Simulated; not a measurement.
# F6MgPd, LDA: a self-consistent calculation at fixed positions

Program: an electronic-structure code (development build), plane waves with its own PAW datasets. The cell is strained, with displaced atoms. It was generated, and needn't be a real material.

## Input

Lengths are in Å, energies in eV and positions fractional. Keys for the starting density, mixing and convergence are left out.

```yaml
crystal:
  lattice:
    - [2.489587, 4.28342, -0.008685]
    - [-2.482796, 4.2795, -0.001204]
    - [-0.009013, -2.859458, 4.464246]
  atoms:
    - { symbol: F, position: [0.21357, 0.649963, 0.783162] }
    - { symbol: F, position: [0.912931, 0.242907, 0.792033] }
    - { symbol: F, position: [0.610374, 0.926172, 0.758599] }
    - { symbol: F, position: [0.786906, 0.36841, 0.208399] }
    - { symbol: F, position: [0.089687, 0.752114, 0.206242] }
    - { symbol: F, position: [0.392123, 0.102393, 0.220146] }
    - { symbol: Mg, position: [0.490977, 0.49813, 0.508055] }
    - { symbol: Pd, position: [0.985165, 0.005524, 0.996109] }
kpoints:
  mp_grid: { grid: [5, 5, 4], shift: [0.0, 0.5, 0.0] }
magnetization:
  spin_polarized: false
scf:
  occupations: { method: fermi_dirac, width: 0.0851 }
  lower_state_search: "off"
hamiltonian:
  pseudopotentials: { kind: paw }
  xc: lda
total_charge: -1
basis:
  ecutwfc: 420
```

## Result

- Free energy: -13499.7135 eV per cell, -1687.4642 eV per atom (its zero depends on the PAW datasets)
- Energy extrapolated to zero smearing: -13499.6626 eV per cell
- Valence electrons: 71
- k-points at the start of the run: 51
- Spin: not polarised

Electrons near each atom are the smooth valence density's integral over a sphere (radii in Å: F 0.96, Mg 1.40, Pd 1.40). The spheres may overlap, only waves up to 11 Å⁻¹ are summed, and the values aren't ionic charges.

| Atom | Electrons |
|---|---|
| F 1 | 6.87 |
| F 2 | 6.86 |
| F 3 | 6.83 |
| F 4 | 6.90 |
| F 5 | 6.83 |
| F 6 | 6.76 |
| Mg 7 | 9.33 |
| Pd 8 | 20.23 |

Long-wave Fourier components of the smooth valence density, as its integral over the cell times exp(-iG·r), in electrons:

| h k l | d, Å | Re | Im |
|---|---|---|---|
| 0 0 1 | 4.461 | 14.0 | 0.91 |
| 0 1 0 | 4.093 | 8.97 | -1.06 |
| 1 0 0 | 4.092 | 9.52 | 0.78 |
| 1 1 -1 | 4.081 | 9.13 | -1.49 |
| 1 0 -1 | 3.625 | 24.9 | 1.39 |
| 0 1 -1 | 3.613 | 23.5 | -2.16 |
| 1 1 0 | 3.603 | 22.3 | 2.06 |
| 0 1 1 | 2.642 | 13.4 | 0.22 |
| 1 1 -2 | 2.639 | 15.7 | -0.83 |
| 1 0 1 | 2.636 | 16.8 | 1.07 |
| 1 -1 0 | 2.486 | -0.57 | 0.90 |
| 2 1 -1 | 2.477 | 6.51 | 3.60 |
| 1 2 -1 | 2.474 | 1.27 | 2.35 |
| 1 0 -2 | 2.277 | 0.79 | -1.32 |

This state isn't known to be the ground state.
